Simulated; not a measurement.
# MgCNi3, a composed functional: a self-consistent calculation at fixed positions

Program: an electronic-structure code (development build), plane waves with its own PAW datasets. The cell is disordered. It was generated, and needn't be a real material.

## Input

Lengths are in Å, energies in eV and positions fractional. Keys for the starting density, mixing and convergence are left out.

```yaml
crystal:
  lattice:
    - [4.381562, -0.103168, -0.142153]
    - [0.881029, 3.296424, 0.608864]
    - [0.720637, 0.155836, 4.150326]
  atoms:
    - { symbol: Mg, position: [0.105178, 0.387052, 0.699413] }
    - { symbol: C, position: [0.557245, 0.078524, 0.055568] }
    - { symbol: Ni, position: [0.566498, 0.827333, 0.613451] }
    - { symbol: Ni, position: [0.253285, 0.687536, 0.116637] }
    - { symbol: Ni, position: [0.788623, 0.426082, 0.229616] }
kpoints:
  mp_grid: { grid: [4, 6, 5], shift: [0.5, 0.0, 0.5] }
magnetization:
  spin_polarized: false
scf:
  occupations: { method: fermi_dirac }
  lower_state_search: "off"
hamiltonian:
  pseudopotentials: { kind: paw }
  xc: { exchange: r2scan, correlation: pbesol }
basis:
  ecutwfc: 500
```

## Result

- Free energy: -19727.0972 eV per cell, -3945.4194 eV per atom (its zero depends on the PAW datasets)
- Energy extrapolated to zero smearing: -19727.0430 eV per cell
- Valence electrons: 68
- k-points at the start of the run: 60
- Spin: not polarised

Electrons near each atom are the smooth valence density's integral over a sphere (radii in Å: Mg 1.40, C 1.06, Ni 1.38). The spheres may overlap, only waves up to 11 Å⁻¹ are summed, and the values aren't ionic charges.

| Atom | Electrons |
|---|---|
| Mg 1 | 9.32 |
| C 2 | 3.54 |
| Ni 3 | 17.68 |
| Ni 4 | 17.90 |
| Ni 5 | 17.92 |

Long-wave Fourier components of the smooth valence density, as its integral over the cell times exp(-iG·r), in electrons:

| h k l | d, Å | Re | Im |
|---|---|---|---|
| 1 0 0 | 4.256 | -7.15 | 1.90 |
| 0 0 1 | 4.065 | 2.02 | -8.81 |
| 0 1 0 | 3.287 | -14.9 | 13.3 |
| 1 0 1 | 3.075 | 10.8 | -15.9 |
| 0 1 1 | 2.900 | -8.08 | 13.6 |
| 1 1 0 | 2.896 | -3.55 | -15.2 |
| 1 0 -1 | 2.821 | 1.16 | -5.18 |
| 1 1 1 | 2.715 | 14.6 | -14.0 |
| 1 -1 0 | 2.382 | -22.5 | 13.6 |
| 0 1 -1 | 2.311 | -4.88 | -11.9 |
| 1 -1 -1 | 2.169 | 9.51 | -21.1 |
| 2 0 0 | 2.128 | -11.0 | -9.17 |
| 1 1 -1 | 2.113 | 18.4 | 27.9 |
| 0 0 2 | 2.032 | -11.4 | -27.9 |

This state isn't known to be the ground state.
